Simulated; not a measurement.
# HN2F6, a composed functional: a self-consistent calculation at fixed positions

Program: an electronic-structure code (development build), plane waves with its own PAW datasets. The cell is a known structure type with other elements put in, at an estimated volume. It was generated, and needn't be a real material.

## Input

Lengths are in Å, energies in eV and positions fractional. Keys for the starting density, mixing and convergence are left out.

```yaml
crystal:
  lattice:
    - [2.963468, 5.132874, 0.0]
    - [-2.963468, 5.132874, 0.0]
    - [0.0, 0.0, 4.611481]
  atoms:
    - { symbol: H, position: [0.0, 0.0, 0.0] }
    - { symbol: "N", position: [0.6667, 0.6666, 0.703] }
    - { symbol: "N", position: [0.3333, 0.3334, 0.297] }
    - { symbol: F, position: [0.3126, 0.8437, 0.2324] }
    - { symbol: F, position: [0.8437, 0.3126, 0.2324] }
    - { symbol: F, position: [0.8437, 0.8437, 0.2324] }
    - { symbol: F, position: [0.1563, 0.1563, 0.7676] }
    - { symbol: F, position: [0.1563, 0.6874, 0.7676] }
    - { symbol: F, position: [0.6874, 0.1563, 0.7676] }
kpoints:
  mp_grid: { grid: [4, 4, 4], shift: [0.0, 0.0, 0.0] }
magnetization:
  spin_polarized: false
scf:
  occupations: { method: fermi_dirac }
  lower_state_search: "off"
hamiltonian:
  pseudopotentials: { kind: paw }
  xc: { exchange: { b88: 0.47, rpbe: 0.53 }, correlation: pbesol }
basis:
  ecutwfc: 420
```

## Result

- Free energy: -5625.2537 eV per cell, -625.0282 eV per atom (its zero depends on the PAW datasets)
- Energy extrapolated to zero smearing: -5624.8912 eV per cell
- Valence electrons: 53
- k-points at the start of the run: 24
- Spin: not polarised

Electrons near each atom are the smooth valence density's integral over a sphere (radii in Å: H 0.66, N 1.02, F 0.96). The spheres may overlap, only waves up to 11 Å⁻¹ are summed, and the values aren't ionic charges.

| Atom | Electrons |
|---|---|
| H 1 | 0.26 |
| N 2 | 3.75 |
| N 3 | 3.75 |
| F 4 | 6.36 |
| F 5 | 6.36 |
| F 6 | 6.36 |
| F 7 | 6.36 |
| F 8 | 6.36 |
| F 9 | 6.36 |

Long-wave Fourier components of the smooth valence density, as its integral over the cell times exp(-iG·r), in electrons:

| h k l | d, Å | Re | Im |
|---|---|---|---|
| 0 1 0 | 5.133 | 5.95 | 0.00 |
| 1 0 0 | 5.133 | 5.95 | 0.00 |
| 1 1 0 | 5.133 | 5.95 | 0.00 |
| 0 0 1 | 4.612 | 2.48 | 0.00 |
| 0 1 1 | 3.430 | 5.26 | 0.00 |
| 0 1 -1 | 3.430 | -0.78 | 0.00 |
| 1 0 1 | 3.430 | 5.26 | 0.00 |
| 1 0 -1 | 3.430 | -0.78 | 0.00 |
| 1 1 1 | 3.430 | -0.78 | 0.00 |
| 1 1 -1 | 3.430 | 5.26 | 0.00 |
| 1 2 0 | 2.963 | -4.06 | 0.00 |
| 1 -1 0 | 2.963 | -4.06 | 0.00 |
| 2 1 0 | 2.963 | -4.06 | 0.00 |
| 0 2 0 | 2.566 | -16.5 | 0.00 |

This state isn't known to be the ground state.
